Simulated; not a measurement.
# Ir2Ba2O6, LDA: a self-consistent calculation at fixed positions

Program: an electronic-structure code (development build), plane waves with its own PAW datasets. The cell is a slab in vacuum. It was generated, and needn't be a real material.

## Input

Lengths are in Å, energies in eV and positions fractional. Keys for the starting density, mixing and convergence are left out.

```yaml
crystal:
  lattice:
    - [6.028978, 0.0, 0.0]
    - [3.069468, 5.036335, 0.0]
    - [0.0, 0.0, 20.53516506]
  atoms:
    - { symbol: Ir, position: [0.732308, 0.757031, 0.47439448] }
    - { symbol: Ir, position: [0.386692, 0.433392, 0.58607589] }
    - { symbol: Ba, position: [0.414618, 0.415048, 0.41392411] }
    - { symbol: Ba, position: [0.060857, 0.100727, 0.53159168] }
    - { symbol: O, position: [0.917758, 0.910505, 0.41744012] }
    - { symbol: O, position: [0.558333, 0.599645, 0.52882426] }
    - { symbol: O, position: [0.914247, 0.430764, 0.41731117] }
    - { symbol: O, position: [0.553586, 0.092467, 0.53262915] }
    - { symbol: O, position: [0.431366, 0.902878, 0.41612968] }
    - { symbol: O, position: [0.054437, 0.590085, 0.5313028] }
kpoints:
  mp_grid: { grid: [4, 4, 1], shift: [0.0, 0.0, 0.0] }
magnetization:
  spin_polarized: false
scf:
  occupations: { method: gaussian, width: 0.0275 }
  lower_state_search: "off"
hamiltonian:
  pseudopotentials: { kind: paw }
  xc: lda
efield:
  axis: 3
  dipole_correction: true
  amplitude: -0.154
basis:
  ecutwfc: 420
```

## Result

- Free energy: -38209.6480 eV per cell, -3820.9648 eV per atom (its zero depends on the PAW datasets)
- Energy extrapolated to zero smearing: -38209.6430 eV per cell
- Valence electrons: 90
- k-points at the start of the run: 10
- Spin: not polarised

Electrons near each atom are the smooth valence density's integral over a sphere (radii in Å: Ir 1.40, Ba 1.40, O 0.95). The spheres may overlap, only waves up to 11 Å⁻¹ are summed, and the values aren't ionic charges.

| Atom | Electrons |
|---|---|
| Ir 1 | 16.13 |
| Ir 2 | 15.73 |
| Ba 3 | 7.29 |
| Ba 4 | 7.32 |
| O 5 | 5.43 |
| O 6 | 5.55 |
| O 7 | 5.45 |
| O 8 | 5.56 |
| O 9 | 5.48 |
| O 10 | 5.57 |

Long-wave Fourier components of the smooth valence density, as its integral over the cell times exp(-iG·r), in electrons:

| h k l | d, Å | Re | Im |
|---|---|---|---|
| 0 0 1 | 20.535 | -81.9 | -2.60 |
| 0 0 2 | 10.268 | 60.5 | 3.95 |
| 0 0 3 | 6.845 | -33.0 | -3.23 |
| 1 1 0 | 5.198 | -8.26 | 11.4 |
| 1 0 0 | 5.148 | -12.1 | 4.07 |
| 0 0 4 | 5.134 | 7.64 | 0.44 |
| 1 1 1 | 5.039 | 2.99 | -4.26 |
| 1 1 -1 | 5.039 | 14.7 | -14.4 |
| 0 1 0 | 5.036 | -12.5 | 7.90 |
| 1 0 1 | 4.994 | 17.1 | -9.68 |
| 1 0 -1 | 4.994 | 3.47 | -0.76 |
| 0 1 1 | 4.891 | 15.9 | -14.2 |
| 0 1 -1 | 4.891 | 5.05 | -2.74 |
| 1 1 2 | 4.638 | -0.33 | -4.92 |

This state isn't known to be the ground state.
